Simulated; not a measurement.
# Pb2Yb2, PBE +U: a self-consistent calculation at fixed positions

Program: an electronic-structure code (development build), plane waves with its own PAW datasets. The cell matches entry 1537924 of the Crystallography Open Database, at 1.004 times its volume per atom.

## Input

Lengths are in Å, energies in eV and positions fractional. Keys for the starting density, mixing and convergence are left out.

```yaml
crystal:
  lattice:
    - [5.09133526, 0.0, 0.0]
    - [0.0, 5.09133526, 0.0]
    - [0.0, 0.0, 4.44853541]
  atoms:
    - { symbol: Pb, position: [0.0, 0.0, 0.0] }
    - { symbol: Pb, position: [0.5, 0.5, 0.0] }
    - { symbol: Yb, position: [0.0, 0.5, 0.5] }
    - { symbol: Yb, position: [0.5, 0.0, 0.5] }
kpoints:
  mp_grid: { grid: [4, 4, 4], shift: [0.0, 0.0, 0.5] }
magnetization:
  spin_polarized: true
scf:
  occupations: { method: fermi_dirac }
hamiltonian:
  pseudopotentials: { kind: paw }
  xc: pbe
  hubbard:
    projectors: all-electron-ortho-atomic
    sites: [{ species: Yb, l: f, u_eff: 5.14 }]
basis:
  ecutwfc: 420
```

## Result

- Free energy: -51404.2239 eV per cell, -12851.0560 eV per atom (its zero depends on the PAW datasets)
- Energy extrapolated to zero smearing: -51404.2094 eV per cell
- Valence electrons: 76
- k-points at the start of the run: 12
- Spin: collinear, with every site's spin moment under 0.01 μB

Electrons near each atom are the smooth valence density's integral over a sphere (radii in Å: Pb 1.40, Yb 1.40). The spheres may overlap, only waves up to 11 Å⁻¹ are summed, and the values aren't ionic charges.

| Atom | Electrons |
|---|---|
| Pb 1 | 12.11 |
| Pb 2 | 12.11 |
| Yb 3 | 22.10 |
| Yb 4 | 22.10 |

Long-wave Fourier components of the smooth valence density, as its integral over the cell times exp(-iG·r), in electrons:

| h k l | d, Å | Re | Im |
|---|---|---|---|
| 0 0 1 | 4.449 | -18.9 | 0.00 |
| 1 1 0 | 3.600 | -18.4 | 0.00 |
| 1 -1 0 | 3.600 | -18.4 | 0.00 |
| 1 1 1 | 2.799 | 45.4 | 0.00 |
| 1 1 -1 | 2.799 | 45.4 | 0.00 |
| 1 -1 1 | 2.799 | 45.4 | 0.00 |
| 1 -1 -1 | 2.799 | 45.4 | 0.00 |
| 0 2 0 | 2.546 | 42.1 | 0.00 |
| 2 0 0 | 2.546 | 42.1 | 0.00 |
| 0 0 2 | 2.224 | 36.6 | 0.00 |
| 0 2 1 | 2.209 | -16.7 | 0.00 |
| 0 2 -1 | 2.209 | -16.7 | 0.00 |
| 2 0 1 | 2.209 | -16.7 | 0.00 |
| 2 0 -1 | 2.209 | -16.7 | 0.00 |

This state isn't known to be the ground state.
